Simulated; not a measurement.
# K2PdCl4, a composed functional: a self-consistent calculation at fixed positions

Program: an electronic-structure code (development build), plane waves with its own PAW datasets. The cell is strained, with displaced atoms. It was generated, and needn't be a real material.

## Input

Lengths are in Å, energies in eV and positions fractional. Keys for the starting density, mixing and convergence are left out.

```yaml
crystal:
  lattice:
    - [7.200488, -0.078592, -0.051671]
    - [-0.078592, 6.938059, 0.165117]
    - [-0.030092, 0.096162, 4.134672]
  atoms:
    - { symbol: K, position: [0.035068, 0.54397, 0.531098] }
    - { symbol: K, position: [0.505762, 0.989398, 0.437043] }
    - { symbol: Pd, position: [0.051189, 0.004298, 0.073855] }
    - { symbol: Cl, position: [0.239575, 0.235115, 0.969865] }
    - { symbol: Cl, position: [0.792787, 0.240116, 0.023767] }
    - { symbol: Cl, position: [0.803444, 0.735025, 0.996094] }
    - { symbol: Cl, position: [0.233302, 0.807728, 0.037966] }
kpoints:
  mp_grid: { grid: [3, 3, 4], shift: [0.0, 0.5, 0.5] }
magnetization:
  spin_polarized: false
scf:
  occupations: { method: methfessel_paxton, width: 0.0473 }
  lower_state_search: "off"
hamiltonian:
  pseudopotentials: { kind: paw }
  xc: { exchange: pbe, correlation: pbe }
basis:
  ecutwfc: 420
```

## Result

- Free energy: -14373.8070 eV per cell, -2053.4010 eV per atom (its zero depends on the PAW datasets)
- Energy extrapolated to zero smearing: -14373.8070 eV per cell
- Valence electrons: 64
- k-points at the start of the run: 18
- Spin: not polarised

Electrons near each atom are the smooth valence density's integral over a sphere (radii in Å: K 1.40, Pd 1.40, Cl 1.28). The spheres may overlap, only waves up to 11 Å⁻¹ are summed, and the values aren't ionic charges.

| Atom | Electrons |
|---|---|
| K 1 | 7.85 |
| K 2 | 7.83 |
| Pd 3 | 17.91 |
| Cl 4 | 6.39 |
| Cl 5 | 6.19 |
| Cl 6 | 6.19 |
| Cl 7 | 6.76 |

Long-wave Fourier components of the smooth valence density, as its integral over the cell times exp(-iG·r), in electrons:

| h k l | d, Å | Re | Im |
|---|---|---|---|
| 1 0 0 | 7.199 | 20.3 | -7.00 |
| 0 1 0 | 6.931 | 19.2 | 1.75 |
| 1 -1 0 | 5.048 | 0.91 | -7.29 |
| 1 1 0 | 4.940 | 1.04 | -4.15 |
| 0 0 1 | 4.131 | 19.8 | -8.35 |
| 0 1 1 | 3.624 | 14.3 | -12.0 |
| 1 0 -1 | 3.604 | 15.4 | -0.48 |
| 2 0 0 | 3.599 | 5.66 | -7.29 |
| 1 0 1 | 3.562 | 12.8 | -5.08 |
| 0 1 -1 | 3.478 | 12.6 | 6.84 |
| 0 2 0 | 3.466 | 7.57 | -2.22 |
| 1 -1 -1 | 3.268 | 22.6 | -3.62 |
| 2 -1 0 | 3.223 | 8.43 | -7.95 |
| 1 1 1 | 3.207 | 16.9 | -13.6 |

This state isn't known to be the ground state.
